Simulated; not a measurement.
# F6FeNb, PBE +U: a self-consistent calculation at fixed positions

Program: an electronic-structure code (development build), plane waves with its own PAW datasets. The cell matches entry 1000243 of the Crystallography Open Database, at 1.040 times its volume per atom.

## Input

Lengths are in Å, energies in eV and positions fractional. Keys for the starting density, mixing and convergence are left out.

```yaml
crystal:
  lattice:
    - [2.74603636, 1.58542676, 4.75295672]
    - [-2.74603636, 1.58542676, 4.75295672]
    - [0.0, -3.17085352, 4.75295672]
  atoms:
    - { symbol: F, position: [0.3454, 0.1687, 0.7457] }
    - { symbol: F, position: [0.7457, 0.3454, 0.1687] }
    - { symbol: F, position: [0.1687, 0.7457, 0.3454] }
    - { symbol: F, position: [0.6546, 0.8313, 0.2543] }
    - { symbol: F, position: [0.2543, 0.6546, 0.8313] }
    - { symbol: F, position: [0.8313, 0.2543, 0.6546] }
    - { symbol: Fe, position: [0.0, 0.0, 0.0] }
    - { symbol: Nb, position: [0.5, 0.5, 0.5] }
kpoints:
  mp_grid: { grid: [4, 4, 4], shift: [0.0, 0.0, 0.0] }
magnetization:
  spin_polarized: true
scf:
  occupations: { method: fermi_dirac }
hamiltonian:
  pseudopotentials: { kind: paw }
  xc: pbe
  hubbard:
    projectors: all-electron-ortho-atomic
    sites: [{ species: Fe, l: d, u_eff: 6.3 }]
basis:
  ecutwfc: 420
```

## Result

- Free energy: -13886.1994 eV per cell, -1735.7749 eV per atom (its zero depends on the PAW datasets)
- Energy extrapolated to zero smearing: -13886.1100 eV per cell
- Valence electrons: 71
- k-points at the start of the run: 36 (the crystal's symmetry wasn't imposed)
- Spin: collinear
- Total spin moment of the cell: about 3.0 μB

Electrons near each atom are the smooth valence density's integral over a sphere (radii in Å: F 0.96, Fe 1.40, Nb 1.40). The spheres may overlap, only waves up to 11 Å⁻¹ are summed, and the values aren't ionic charges. The spin moments are the program's own, from other spheres that don't overlap.

| Atom | Electrons | Spin moment, μB |
|---|---|---|
| F 1 | 6.74 | 0.00 |
| F 2 | 6.74 | 0.00 |
| F 3 | 6.74 | 0.00 |
| F 4 | 6.74 | 0.00 |
| F 5 | 6.74 | 0.00 |
| F 6 | 6.74 | 0.00 |
| Fe 7 | 15.12 | 3.51 |
| Nb 8 | 11.79 | -0.48 |

Eigenvalues of the Hubbard occupation matrices (spin up; spin down):

- Fe 7 3d: 0.99 0.99 1.00 1.00 1.00; 0.02 0.02 0.06 0.07 0.99

Long-wave Fourier components of the smooth valence density, as its integral over the cell times exp(-iG·r), in electrons:

| h k l | d, Å | Re | Im |
|---|---|---|---|
| 1 1 1 | 4.753 | 1.69 | 0.00 |
| 0 0 1 | 4.512 | 2.80 | 0.00 |
| 0 1 0 | 4.512 | 2.80 | 0.00 |
| 1 0 0 | 4.512 | 2.84 | 0.00 |
| 1 1 0 | 3.957 | 29.6 | 0.00 |
| 0 1 1 | 3.957 | 29.6 | 0.00 |
| 1 0 1 | 3.957 | 29.6 | 0.00 |
| 1 1 2 | 2.853 | 9.89 | 0.00 |
| 1 2 1 | 2.853 | 9.86 | 0.00 |
| 2 1 1 | 2.853 | 9.96 | 0.00 |
| 0 1 -1 | 2.746 | 3.66 | 0.00 |
| 1 0 -1 | 2.746 | 3.69 | 0.00 |
| 1 -1 0 | 2.746 | 3.72 | 0.00 |
| 2 2 1 | 2.446 | 4.93 | 0.00 |

This state isn't known to be the ground state.
